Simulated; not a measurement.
# Pb2Ti2O6, r2SCAN +U: a self-consistent calculation at fixed positions

Program: an electronic-structure code (development build), plane waves with its own PAW datasets. The cell matches entry 9011192 of the Crystallography Open Database, at 1.011 times its volume per atom.

## Input

Lengths are in Å, energies in eV and positions fractional. Keys for the starting density, mixing and convergence are left out.

```yaml
crystal:
  lattice:
    - [3.91881054, 3.91881054, 0.0]
    - [3.91881054, -3.91881054, 0.0]
    - [0.0, 0.0, 4.17069823]
  atoms:
    - { symbol: Pb, position: [0.0, 0.0, 0.0] }
    - { symbol: Pb, position: [0.5, 0.5, 0.0] }
    - { symbol: Ti, position: [0.0, 0.5, 0.539] }
    - { symbol: Ti, position: [0.5, 0.0, 0.539] }
    - { symbol: O, position: [0.0, 0.5, 0.114] }
    - { symbol: O, position: [0.5, 0.0, 0.114] }
    - { symbol: O, position: [0.25, 0.25, 0.617] }
    - { symbol: O, position: [0.75, 0.75, 0.617] }
    - { symbol: O, position: [0.25, 0.75, 0.617] }
    - { symbol: O, position: [0.75, 0.25, 0.617] }
kpoints:
  mp_grid: { grid: [3, 3, 4], shift: [0.0, 0.0, 0.5] }
magnetization:
  spin_polarized: true
scf:
  occupations: { method: fermi_dirac }
hamiltonian:
  pseudopotentials: { kind: paw }
  xc: r2scan
  hubbard:
    projectors: all-electron-ortho-atomic
    sites: [{ species: Ti, l: d, u_eff: 1.71 }]
basis:
  ecutwfc: 500
```

## Result

- Free energy: -32268.8709 eV per cell, -3226.8871 eV per atom (its zero depends on the PAW datasets)
- Energy extrapolated to zero smearing: -32268.8709 eV per cell
- Valence electrons: 88
- k-points at the start of the run: 6
- Spin: collinear, with every site's spin moment under 0.01 μB

Electrons near each atom are the smooth valence density's integral over a sphere (radii in Å: Pb 1.40, Ti 1.40, O 0.95). The spheres may overlap, only waves up to 11 Å⁻¹ are summed, and the values aren't ionic charges.

| Atom | Electrons |
|---|---|
| Pb 1 | 11.81 |
| Pb 2 | 11.81 |
| Ti 3 | 11.89 |
| Ti 4 | 11.89 |
| O 5 | 5.73 |
| O 6 | 5.73 |
| O 7 | 5.75 |
| O 8 | 5.75 |
| O 9 | 5.75 |
| O 10 | 5.75 |

Long-wave Fourier components of the smooth valence density, as its integral over the cell times exp(-iG·r), in electrons:

| h k l | d, Å | Re | Im |
|---|---|---|---|
| 0 0 1 | 4.171 | -5.32 | 11.3 |
| 1 1 0 | 3.919 | -8.60 | 0.00 |
| 1 -1 0 | 3.919 | -8.60 | 0.00 |
| 1 1 1 | 2.856 | 20.9 | 2.41 |
| 1 1 -1 | 2.856 | 20.9 | -2.41 |
| 1 -1 1 | 2.856 | 20.9 | 2.41 |
| 1 -1 -1 | 2.856 | 20.9 | -2.41 |
| 0 2 0 | 2.771 | 18.4 | 0.00 |
| 2 0 0 | 2.771 | 18.4 | 0.00 |
| 2 0 1 | 2.308 | 16.2 | -12.0 |
| 2 0 -1 | 2.308 | 16.2 | 12.0 |
| 0 2 1 | 2.308 | 16.2 | -12.0 |
| 0 2 -1 | 2.308 | 16.2 | 12.0 |
| 0 0 2 | 2.085 | 20.2 | -24.1 |

This state isn't known to be the ground state.
